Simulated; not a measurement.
# O6Ga2Sn2, r2SCAN: a self-consistent calculation at fixed positions

Program: an electronic-structure code (development build), plane waves with its own PAW datasets. The cell is a known structure type with other elements put in, at an estimated volume, with no exact symmetry. It was generated, and needn't be a real material.

## Input

Lengths are in Å, energies in eV and positions fractional. Keys for the starting density, mixing and convergence are left out.

```yaml
crystal:
  lattice:
    - [1.57710099, 2.8173224, 0.01212501]
    - [-1.65668236, 2.86326897, 0.02844288]
    - [-0.05935226, 0.08518832, 11.90755916]
  atoms:
    - { symbol: O, position: [0.332692, 0.304388, 0.084246] }
    - { symbol: O, position: [0.7137, 0.630619, 0.59761] }
    - { symbol: O, position: [0.360234, 0.377862, 0.409436] }
    - { symbol: O, position: [0.528059, 0.710119, 0.906792] }
    - { symbol: O, position: [0.024293, 0.958811, 0.244592] }
    - { symbol: O, position: [0.975351, 0.028502, 0.748776] }
    - { symbol: Ga, position: [0.277801, 0.336377, 0.27945] }
    - { symbol: Ga, position: [0.648094, 0.638014, 0.749764] }
    - { symbol: Sn, position: [0.053655, 0.971965, 0.02925] }
    - { symbol: Sn, position: [0.931912, 0.998301, 0.515961] }
kpoints:
  mp_grid: { grid: [6, 6, 2], shift: [0.0, 0.0, 0.0] }
magnetization:
  spin_polarized: false
scf:
  occupations: { method: fermi_dirac }
  lower_state_search: "off"
hamiltonian:
  pseudopotentials: { kind: paw }
  xc: r2scan
basis:
  ecutwfc: 500
```

## Result

- Free energy: -23065.1932 eV per cell, -2306.5193 eV per atom (its zero depends on the PAW datasets)
- Energy extrapolated to zero smearing: -23065.1526 eV per cell
- Valence electrons: 90
- k-points at the start of the run: 40
- Spin: not polarised

Electrons near each atom are the smooth valence density's integral over a sphere (radii in Å: O 0.95, Ga 1.40, Sn 1.40). The spheres may overlap, only waves up to 11 Å⁻¹ are summed, and the values aren't ionic charges.

| Atom | Electrons |
|---|---|
| O 1 | 5.92 |
| O 2 | 5.93 |
| O 3 | 6.00 |
| O 4 | 5.77 |
| O 5 | 5.83 |
| O 6 | 5.90 |
| Ga 7 | 13.90 |
| Ga 8 | 13.67 |
| Sn 9 | 12.86 |
| Sn 10 | 12.68 |

Long-wave Fourier components of the smooth valence density, as its integral over the cell times exp(-iG·r), in electrons:

| h k l | d, Å | Re | Im |
|---|---|---|---|
| 0 0 1 | 11.906 | -2.13 | -0.33 |
| 0 0 2 | 5.953 | -1.73 | -2.67 |
| 0 0 3 | 3.969 | 4.93 | -3.96 |
| 0 0 4 | 2.977 | 26.0 | -13.7 |
| 0 1 0 | 2.844 | 5.21 | 1.20 |
| 1 1 0 | 2.839 | 9.64 | -0.73 |
| 1 0 0 | 2.776 | 5.92 | -3.07 |
| 0 1 1 | 2.776 | -16.0 | 0.94 |
| 1 1 1 | 2.771 | 24.3 | -2.54 |
| 0 1 -1 | 2.756 | 23.0 | 4.08 |
| 1 1 -1 | 2.753 | -20.5 | -10.8 |
| 1 0 -1 | 2.704 | 21.8 | -2.46 |
| 1 0 1 | 2.703 | -25.3 | -11.5 |
| 0 1 2 | 2.582 | 13.1 | -4.90 |

This state isn't known to be the ground state.
